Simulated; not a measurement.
# Br3PbCsLa2Ni2F2As2, PBEsol: a self-consistent calculation at fixed positions

Program: an electronic-structure code (development build), plane waves with its own PAW datasets. The cell is a stack of two films. It was generated, and needn't be a real material.

## Input

Lengths are in Å, energies in eV and positions fractional. Keys for the starting density, mixing and convergence are left out.

```yaml
crystal:
  lattice:
    - [5.805721, -0.004113, 0.001822]
    - [-0.005819, 8.244052, -0.036617]
    - [0.002396, -0.034029, 7.672242]
  atoms:
    - { symbol: Br, position: [0.211902, 0.785996, 0.398082] }
    - { symbol: Br, position: [0.718754, 0.544229, 0.134338] }
    - { symbol: Br, position: [0.251905, 0.301514, 0.378595] }
    - { symbol: Pb, position: [0.239634, 0.53726, 0.147332] }
    - { symbol: Cs, position: [0.746871, 0.039841, 0.144385] }
    - { symbol: La, position: [0.158636, 0.17534, 0.677367] }
    - { symbol: La, position: [0.679159, 0.864675, 0.690826] }
    - { symbol: Ni, position: [0.423743, 0.534768, 0.884041] }
    - { symbol: Ni, position: [0.953713, 0.53191, 0.890936] }
    - { symbol: F, position: [0.432562, 0.017422, 0.851457] }
    - { symbol: F, position: [0.93211, 0.018283, 0.863056] }
    - { symbol: As, position: [0.194691, 0.653601, 0.651823] }
    - { symbol: As, position: [0.665717, 0.411366, 0.700694] }
kpoints:
  mp_grid: { grid: [3, 3, 3], shift: [0.5, 0.5, 0.5] }
magnetization:
  spin_polarized: false
scf:
  occupations: { method: gaussian, width: 0.1718 }
  lower_state_search: "off"
hamiltonian:
  pseudopotentials: { kind: paw }
  xc: pbesol
total_charge: 1
basis:
  ecutwfc: 420
```

## Result

- Free energy: -60722.1462 eV per cell, -4670.9343 eV per atom (its zero depends on the PAW datasets)
- Energy extrapolated to zero smearing: -60722.0726 eV per cell
- Valence electrons: 145
- k-points at the start of the run: 14
- Spin: not polarised

Electrons near each atom are the smooth valence density's integral over a sphere (radii in Å: Br 1.40, Pb 1.40, Cs 1.40, La 1.40, Ni 1.38, F 0.96, As 1.40). The spheres may overlap, only waves up to 11 Å⁻¹ are summed, and the values aren't ionic charges.

| Atom | Electrons |
|---|---|
| Br 1 | 6.18 |
| Br 2 | 6.17 |
| Br 3 | 6.20 |
| Pb 4 | 12.22 |
| Cs 5 | 6.71 |
| La 6 | 8.18 |
| La 7 | 8.13 |
| Ni 8 | 17.90 |
| Ni 9 | 17.64 |
| F 10 | 6.69 |
| F 11 | 6.73 |
| As 12 | 14.13 |
| As 13 | 13.95 |

Long-wave Fourier components of the smooth valence density, as its integral over the cell times exp(-iG·r), in electrons:

| h k l | d, Å | Re | Im |
|---|---|---|---|
| 0 1 0 | 8.244 | -41.7 | 11.3 |
| 0 0 1 | 7.672 | 21.8 | 46.0 |
| 1 0 0 | 5.806 | 0.64 | -13.9 |
| 0 1 -1 | 5.641 | -14.8 | 13.6 |
| 0 1 1 | 5.591 | -21.1 | -9.00 |
| 1 -1 0 | 4.750 | -6.94 | 10.6 |
| 1 1 0 | 4.744 | 10.8 | 15.5 |
| 1 0 1 | 4.631 | -6.36 | 7.06 |
| 1 0 -1 | 4.628 | 4.97 | 11.8 |
| 0 2 0 | 4.122 | 46.0 | -19.0 |
| 1 -1 1 | 4.049 | 9.74 | 6.04 |
| 1 1 -1 | 4.043 | -10.9 | -1.41 |
| 1 -1 -1 | 4.028 | -8.36 | 9.93 |
| 1 1 1 | 4.026 | 4.49 | 10.4 |

This state isn't known to be the ground state.
